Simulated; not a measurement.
# PrSi2Fe2, r2SCAN: a self-consistent calculation at fixed positions

Program: an electronic-structure code (development build), plane waves with its own PAW datasets. The cell is a known structure type with other elements put in, at an estimated volume. It was generated, and needn't be a real material.

## Input

Lengths are in Å, energies in eV and positions fractional. Keys for the starting density, mixing and convergence are left out.

```yaml
crystal:
  lattice:
    - [0.0, 4.121829, 0.0]
    - [4.121829, 0.0, 0.0]
    - [2.060915, 2.060915, -4.880483]
  atoms:
    - { symbol: Pr, position: [0.0, 0.0, 0.0] }
    - { symbol: Si, position: [0.39, 0.39, 0.22] }
    - { symbol: Si, position: [0.61, 0.61, 0.78] }
    - { symbol: Fe, position: [0.75, 0.25, 0.5] }
    - { symbol: Fe, position: [0.25, 0.75, 0.5] }
kpoints:
  mp_grid: { grid: [5, 5, 4], shift: [0.5, 0.5, 0.0] }
magnetization:
  spin_polarized: false
scf:
  occupations: { method: fermi_dirac }
  lower_state_search: standard
hamiltonian:
  pseudopotentials: { kind: paw }
  xc: r2scan
basis:
  ecutwfc: 500
```

## Result

- Free energy: -17198.2766 eV per cell, -3439.6553 eV per atom (its zero depends on the PAW datasets)
- Energy extrapolated to zero smearing: -17198.0836 eV per cell
- Valence electrons: 53
- k-points at the start of the run: 33
- Spin: not polarised

Electrons near each atom are the smooth valence density's integral over a sphere (radii in Å: Pr 1.40, Si 1.40, Fe 1.40). The spheres may overlap, only waves up to 11 Å⁻¹ are summed, and the values aren't ionic charges.

| Atom | Electrons |
|---|---|
| Pr 1 | 10.41 |
| Si 2 | 3.77 |
| Si 3 | 3.77 |
| Fe 4 | 15.71 |
| Fe 5 | 15.71 |

Long-wave Fourier components of the smooth valence density, as its integral over the cell times exp(-iG·r), in electrons:

| h k l | d, Å | Re | Im |
|---|---|---|---|
| 0 0 1 | 4.880 | -17.9 | 0.00 |
| 0 1 0 | 3.797 | 4.56 | 0.00 |
| 0 1 1 | 3.797 | 4.56 | 0.00 |
| 1 0 0 | 3.797 | 4.56 | 0.00 |
| 1 0 1 | 3.797 | 4.56 | 0.00 |
| 1 1 1 | 2.915 | -15.3 | 0.00 |
| 1 -1 0 | 2.915 | -15.3 | 0.00 |
| 0 1 2 | 2.554 | 4.75 | 0.00 |
| 0 1 -1 | 2.554 | 4.75 | 0.00 |
| 1 0 2 | 2.554 | 4.75 | 0.00 |
| 1 0 -1 | 2.554 | 4.75 | 0.00 |
| 1 1 2 | 2.502 | 24.6 | 0.00 |
| 1 -1 1 | 2.502 | 24.6 | 0.00 |
| 1 -1 -1 | 2.502 | 24.6 | 0.00 |

This state isn't known to be the ground state.
